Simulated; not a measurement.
# Ag4Hg2S4, revPBE: a self-consistent calculation at fixed positions

Program: an electronic-structure code (development build), plane waves with its own PAW datasets. The cell is a slab in vacuum. It was generated, and needn't be a real material.

## Input

Lengths are in Å, energies in eV and positions fractional. Keys for the starting density, mixing and convergence are left out.

```yaml
crystal:
  lattice:
    - [6.56474, 0.0, 0.0]
    - [0.086596, -8.215648, 0.0]
    - [0.0, 0.0, 14.9524]
  atoms:
    - { symbol: Ag, position: [0.388267, 0.154786, 0.033705] }
    - { symbol: Ag, position: [0.957801, 0.655234, 0.241888] }
    - { symbol: Ag, position: [0.455347, 0.85857, 0.244888] }
    - { symbol: Ag, position: [0.890618, 0.351173, 0.03757] }
    - { symbol: Hg, position: [0.931995, 0.00576, 0.141109] }
    - { symbol: Hg, position: [0.416064, 0.506397, 0.136677] }
    - { symbol: S, position: [0.126751, 0.380137, 0.194789] }
    - { symbol: S, position: [0.220708, 0.87027, 0.082071] }
    - { symbol: S, position: [0.718967, 0.635711, 0.081969] }
    - { symbol: S, position: [0.629821, 0.138523, 0.197597] }
kpoints:
  mp_grid: { grid: [3, 3, 1], shift: [0.0, 0.5, 0.0] }
magnetization:
  spin_polarized: false
scf:
  occupations: { method: fermi_dirac, width: 0.0449 }
  lower_state_search: "off"
hamiltonian:
  pseudopotentials: { kind: paw }
  xc: revpbe
basis:
  ecutwfc: 420
```

## Result

- Free energy: -61648.0702 eV per cell, -6164.8070 eV per atom (its zero depends on the PAW datasets)
- Energy extrapolated to zero smearing: -61648.0699 eV per cell
- Valence electrons: 140
- k-points at the start of the run: 5
- Spin: not polarised

Electrons near each atom are the smooth valence density's integral over a sphere (radii in Å: Ag 1.40, Hg 1.40, S 1.32). The spheres may overlap, only waves up to 11 Å⁻¹ are summed, and the values aren't ionic charges.

| Atom | Electrons |
|---|---|
| Ag 1 | 17.78 |
| Ag 2 | 17.81 |
| Ag 3 | 17.79 |
| Ag 4 | 17.80 |
| Hg 5 | 18.62 |
| Hg 6 | 18.63 |
| S 7 | 5.23 |
| S 8 | 5.19 |
| S 9 | 5.17 |
| S 10 | 5.16 |

Long-wave Fourier components of the smooth valence density, as its integral over the cell times exp(-iG·r), in electrons:

| h k l | d, Å | Re | Im |
|---|---|---|---|
| 0 0 1 | 14.952 | 77.1 | -92.2 |
| 0 1 0 | 8.216 | 0.38 | -0.23 |
| 0 0 2 | 7.476 | -12.6 | -70.2 |
| 0 1 1 | 7.200 | 17.1 | -22.9 |
| 0 1 -1 | 7.200 | -19.2 | -21.2 |
| 1 0 0 | 6.564 | 1.06 | -1.95 |
| 1 0 1 | 6.011 | -0.39 | -2.67 |
| 1 0 -1 | 6.011 | 1.61 | -0.07 |
| 0 1 2 | 5.529 | -9.68 | -40.3 |
| 0 1 -2 | 5.529 | 5.56 | -42.9 |
| 1 1 0 | 5.155 | -6.41 | -3.47 |
| 1 -1 0 | 5.102 | -7.15 | -3.53 |
| 0 0 3 | 4.984 | -15.0 | -8.92 |
| 1 0 2 | 4.933 | -2.13 | -2.27 |

This state isn't known to be the ground state.
